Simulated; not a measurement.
# Bi2TaBrO4Pt, a composed functional: a self-consistent calculation at fixed positions

Program: an electronic-structure code (development build), plane waves with its own PAW datasets. The cell is a crystal's, with a point defect. It was generated, and needn't be a real material.

## Input

Lengths are in Å, energies in eV and positions fractional. Keys for the starting density, mixing and convergence are left out.

```yaml
crystal:
  lattice:
    - [3.951014, 0.007693, -0.045176]
    - [0.007693, 3.95178, -0.014551]
    - [-0.10591, -0.034112, 8.987057]
  atoms:
    - { symbol: Bi, position: [0.494068, 0.573249, 0.718941] }
    - { symbol: Bi, position: [0.518207, 0.545212, 0.258351] }
    - { symbol: Ta, position: [0.015707, 0.981999, 0.023206] }
    - { symbol: Br, position: [0.976115, 0.912621, 0.486239] }
    - { symbol: O, position: [0.56103, 0.017031, 0.835087] }
    - { symbol: O, position: [0.938724, 0.475637, 0.835829] }
    - { symbol: O, position: [0.546185, 0.95941, 0.147271] }
    - { symbol: O, position: [0.947253, 0.565888, 0.162806] }
    - { symbol: Pt, position: [0.844782, 0.027107, 0.707588] }
kpoints:
  mp_grid: { grid: [5, 5, 2], shift: [0.5, 0.5, 0.5] }
magnetization:
  spin_polarized: false
scf:
  occupations: { method: fermi_dirac }
  lower_state_search: "off"
hamiltonian:
  pseudopotentials: { kind: paw }
  xc: { exchange: rpw86, correlation: none }
basis:
  ecutwfc: 420
```

## Result

- Free energy: -52056.6849 eV per cell, -5784.0761 eV per atom (its zero depends on the PAW datasets)
- Energy extrapolated to zero smearing: -52056.5944 eV per cell
- Valence electrons: 92
- k-points at the start of the run: 25
- Spin: not polarised

Electrons near each atom are the smooth valence density's integral over a sphere (radii in Å: Bi 1.40, Ta 1.40, Br 1.40, O 0.95, Pt 1.40). The spheres may overlap, only waves up to 11 Å⁻¹ are summed, and the values aren't ionic charges.

| Atom | Electrons |
|---|---|
| Bi 1 | 13.45 |
| Bi 2 | 13.23 |
| Ta 3 | 10.90 |
| Br 4 | 6.67 |
| O 5 | 6.20 |
| O 6 | 5.76 |
| O 7 | 5.83 |
| O 8 | 5.85 |
| Pt 9 | 18.89 |

Long-wave Fourier components of the smooth valence density, as its integral over the cell times exp(-iG·r), in electrons:

| h k l | d, Å | Re | Im |
|---|---|---|---|
| 0 0 1 | 8.985 | 10.0 | 14.2 |
| 0 0 2 | 4.492 | -28.3 | -12.5 |
| 0 1 0 | 3.952 | 6.66 | 10.1 |
| 1 0 0 | 3.950 | -0.01 | 18.3 |
| 1 0 -1 | 3.647 | 13.4 | -5.72 |
| 0 1 -1 | 3.627 | -0.81 | -11.7 |
| 0 1 1 | 3.607 | 8.34 | 11.0 |
| 1 0 1 | 3.586 | -5.27 | 4.75 |
| 1 0 -2 | 3.001 | 14.2 | -9.11 |
| 0 0 3 | 2.995 | -0.91 | -11.5 |
| 0 1 -2 | 2.978 | 10.1 | 3.34 |
| 0 1 2 | 2.956 | 17.5 | -7.69 |
| 1 0 2 | 2.933 | 21.2 | -12.7 |
| 1 1 0 | 2.799 | 12.1 | 3.80 |

This state isn't known to be the ground state.
